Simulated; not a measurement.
# PCH3Cl2, r2SCAN: a self-consistent calculation at fixed positions

Program: an electronic-structure code (development build), plane waves with its own PAW datasets. The system is an isolated atom, molecule or cluster in a periodic box.

## Input

Lengths are in Å, energies in eV and positions fractional. Keys for the starting density, mixing and convergence are left out.

```yaml
crystal:
  lattice:
    - [12.816933, 0.0, 0.0]
    - [0.0, 13.542652, 0.0]
    - [0.0, 0.0, 13.611719]
  atoms:
    - { symbol: P, position: [0.47038762, 0.592142609, 0.483486783] }
    - { symbol: C, position: [0.488311898, 0.4587809, 0.515521575] }
    - { symbol: H, position: [0.570154537, 0.605752396, 0.447318644] }
    - { symbol: H, position: [0.42124298, 0.576313642, 0.392247141] }
    - { symbol: Cl, position: [0.583429352, 0.442339589, 0.607752859] }
    - { symbol: Cl, position: [0.528437117, 0.394247604, 0.405786837] }
    - { symbol: H, position: [0.416570648, 0.43060532, 0.530072702] }
kpoints:
  mp_grid: { grid: [1, 1, 1], shift: [0.0, 0.0, 0.0] }
magnetization:
  spin_polarized: false
scf:
  occupations: { method: fixed }
  lower_state_search: "off"
hamiltonian:
  pseudopotentials: { kind: paw }
  xc: r2scan
basis:
  ecutwfc: 500
```

## Result

- Free energy: -3226.1797 eV per cell, -460.8828 eV per atom (its zero depends on the PAW datasets)
- Valence electrons: 26
- k-points at the start of the run: 1
- Spin: not polarised

Electrons near each atom are the smooth valence density's integral over a sphere (radii in Å: P 1.39, C 1.06, H 0.66, Cl 1.28). The spheres may overlap, only waves up to 11 Å⁻¹ are summed, and the values aren't ionic charges.

| Atom | Electrons |
|---|---|
| P 1 | 5.14 |
| C 2 | 4.33 |
| H 3 | 0.77 |
| H 4 | 0.75 |
| Cl 5 | 6.35 |
| Cl 6 | 6.33 |
| H 7 | 0.98 |

Long-wave Fourier components of the smooth valence density, as its integral over the cell times exp(-iG·r), in electrons:

| h k l | d, Å | Re | Im |
|---|---|---|---|
| 0 0 1 | 13.612 | -22.1 | -0.38 |
| 0 1 0 | 13.543 | -21.8 | -4.35 |
| 1 0 0 | 12.817 | -23.5 | 2.95 |
| 0 1 1 | 9.600 | 18.6 | 2.86 |
| 0 1 -1 | 9.600 | 18.6 | 3.46 |
| 1 0 1 | 9.331 | 18.6 | -1.28 |
| 1 0 -1 | 9.331 | 21.6 | -2.80 |
| 1 1 0 | 9.309 | 21.8 | 1.39 |
| 1 -1 0 | 9.309 | 17.7 | -6.50 |
| 1 1 1 | 7.684 | -16.8 | -1.00 |
| 1 1 -1 | 7.684 | -20.1 | -1.23 |
| 1 -1 1 | 7.684 | -14.0 | 4.34 |
| 1 -1 -1 | 7.684 | -16.5 | 4.91 |
| 0 0 2 | 6.806 | 12.8 | 0.95 |

This state isn't known to be the ground state.
